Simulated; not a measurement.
# Ho3, a composed functional: a self-consistent calculation at fixed positions

Program: an electronic-structure code (development build), plane waves with its own PAW datasets. The cell is a crystal's, with a point defect. It was generated, and needn't be a real material.

## Input

Lengths are in Å, energies in eV and positions fractional. Keys for the starting density, mixing and convergence are left out.

```yaml
crystal:
  lattice:
    - [5.415056, 3.06312, 0.081121]
    - [-1.845637, 3.133473, 0.086272]
    - [-0.004043, 0.154051, 5.392709]
  atoms:
    - { symbol: Ho, position: [0.175475, 0.499068, 0.259348] }
    - { symbol: Ho, position: [0.330293, 0.001184, 0.747155] }
    - { symbol: Ho, position: [0.832664, 0.476997, 0.759573] }
kpoints:
  mp_grid: { grid: [3, 5, 4], shift: [0.5, 0.5, 0.0] }
magnetization:
  spin_polarized: false
scf:
  occupations: { method: fermi_dirac }
  lower_state_search: "off"
hamiltonian:
  pseudopotentials: { kind: paw }
  xc: { exchange: { slater: 0.53, rpbe: 0.47 }, correlation: pbe }
basis:
  ecutwfc: 420
```

## Result

- Free energy: -33493.3835 eV per cell, -11164.4612 eV per atom (its zero depends on the PAW datasets)
- Energy extrapolated to zero smearing: -33492.3589 eV per cell
- Valence electrons: 63
- k-points at the start of the run: 31
- Spin: not polarised

Electrons near each atom are the smooth valence density's integral over a sphere (radii in Å: Ho 1.40). The spheres may overlap, only waves up to 11 Å⁻¹ are summed, and the values aren't ionic charges.

| Atom | Electrons |
|---|---|
| Ho 1 | 18.94 |
| Ho 2 | 18.97 |
| Ho 3 | 18.90 |

Long-wave Fourier components of the smooth valence density, as its integral over the cell times exp(-iG·r), in electrons:

| h k l | d, Å | Re | Im |
|---|---|---|---|
| 1 0 0 | 6.219 | 8.62 | -16.7 |
| 0 0 1 | 5.386 | -0.30 | 17.8 |
| 1 0 1 | 4.128 | -13.9 | -5.04 |
| 1 0 -1 | 4.018 | 14.1 | 8.80 |
| 0 1 0 | 3.633 | -14.9 | -2.37 |
| 1 -1 0 | 3.162 | -21.5 | -10.7 |
| 1 1 0 | 3.112 | -18.2 | -12.6 |
| 2 0 0 | 3.109 | -22.7 | 12.3 |
| 0 1 1 | 3.083 | 1.75 | 13.7 |
| 0 1 -1 | 2.945 | -2.22 | -13.4 |
| 1 -1 -1 | 2.762 | -32.8 | 7.22 |
| 1 1 1 | 2.762 | 34.6 | -6.30 |
| 2 0 1 | 2.725 | -31.8 | -4.56 |
| 1 -1 1 | 2.693 | 32.1 | -9.22 |

This state isn't known to be the ground state.
